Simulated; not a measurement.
# O8Mn4V2, PBE +U: a self-consistent calculation at fixed positions

Program: an electronic-structure code (development build), plane waves with its own PAW datasets. The cell is a known structure type with other elements put in, at an estimated volume. It was generated, and needn't be a real material.

## Input

Lengths are in Å, energies in eV and positions fractional. Keys for the starting density, mixing and convergence are left out.

```yaml
crystal:
  lattice:
    - [0.0, 4.13625746, 4.13625746]
    - [4.13625746, 0.0, 4.13625746]
    - [4.13625746, 4.13625746, 0.0]
  atoms:
    - { symbol: O, position: [0.375, 0.375, 0.375] }
    - { symbol: O, position: [0.375, 0.875, 0.875] }
    - { symbol: O, position: [0.375, 0.375, 0.875] }
    - { symbol: O, position: [0.875, 0.375, 0.875] }
    - { symbol: O, position: [0.875, 0.375, 0.375] }
    - { symbol: O, position: [0.875, 0.875, 0.875] }
    - { symbol: O, position: [0.375, 0.875, 0.375] }
    - { symbol: O, position: [0.875, 0.875, 0.375] }
    - { symbol: Mn, position: [0.625, 0.625, 0.625] }
    - { symbol: Mn, position: [0.125, 0.625, 0.625] }
    - { symbol: Mn, position: [0.625, 0.625, 0.125] }
    - { symbol: Mn, position: [0.625, 0.125, 0.625] }
    - { symbol: V, position: [0.0, 0.0, 0.0] }
    - { symbol: V, position: [0.25, 0.25, 0.25] }
kpoints:
  mp_grid: { grid: [4, 4, 4], shift: [0.0, 0.0, 0.0] }
magnetization:
  spin_polarized: true
scf:
  occupations: { method: fermi_dirac }
hamiltonian:
  pseudopotentials: { kind: paw }
  xc: pbe
  hubbard:
    projectors: all-electron-ortho-atomic
    sites:
      - { species: Mn, l: d, u_eff: 3.84 }
      - { species: V, l: d, u_eff: 3.28 }
basis:
  ecutwfc: 420
```

## Result

- Free energy: -25953.3645 eV per cell, -1853.8118 eV per atom (its zero depends on the PAW datasets)
- Energy extrapolated to zero smearing: -25953.3603 eV per cell
- Valence electrons: 134
- k-points at the start of the run: 36 (the crystal's symmetry wasn't imposed)
- Spin: collinear
- Total spin moment of the cell: about 2.0 μB

Electrons near each atom are the smooth valence density's integral over a sphere (radii in Å: O 0.95, Mn 1.40, V 1.40). The spheres may overlap, only waves up to 11 Å⁻¹ are summed, and the values aren't ionic charges. The spin moments are the program's own, from other spheres that don't overlap.

| Atom | Electrons | Spin moment, μB |
|---|---|---|
| O 1 | 5.83 | -0.01 |
| O 2 | 5.83 | 0.01 |
| O 3 | 5.84 | -0.02 |
| O 4 | 5.83 | -0.03 |
| O 5 | 5.83 | -0.01 |
| O 6 | 5.83 | 0.01 |
| O 7 | 5.84 | -0.02 |
| O 8 | 5.83 | -0.03 |
| Mn 9 | 14.74 | -4.02 |
| Mn 10 | 14.74 | -4.02 |
| Mn 11 | 14.73 | 4.01 |
| Mn 12 | 14.73 | 4.01 |
| V 13 | 13.87 | 0.78 |
| V 14 | 13.87 | 0.79 |

Long-wave Fourier components of the smooth valence density, as its integral over the cell times exp(-iG·r), in electrons:

| h k l | d, Å | Re | Im |
|---|---|---|---|
| 0 0 1 | 4.776 | -7.37 | 7.37 |
| 0 1 0 | 4.776 | -7.37 | 7.37 |
| 1 0 0 | 4.776 | -7.36 | 7.35 |
| 1 1 1 | 4.776 | -7.36 | -7.35 |
| 0 1 1 | 4.136 | 0.04 | -0.04 |
| 1 0 1 | 4.136 | -0.02 | 0.00 |
| 1 2 1 | 2.925 | 16.0 | 0.00 |
| 2 1 1 | 2.925 | 16.0 | 0.00 |
| 0 1 -1 | 2.925 | 16.1 | 0.00 |
| 1 0 -1 | 2.925 | 16.0 | 0.00 |
| 1 1 2 | 2.925 | 16.0 | 0.00 |
| 1 -1 0 | 2.925 | 16.0 | 0.00 |
| 0 1 2 | 2.494 | 20.3 | 20.1 |
| 0 2 1 | 2.494 | 20.3 | 20.1 |

This state isn't known to be the ground state.
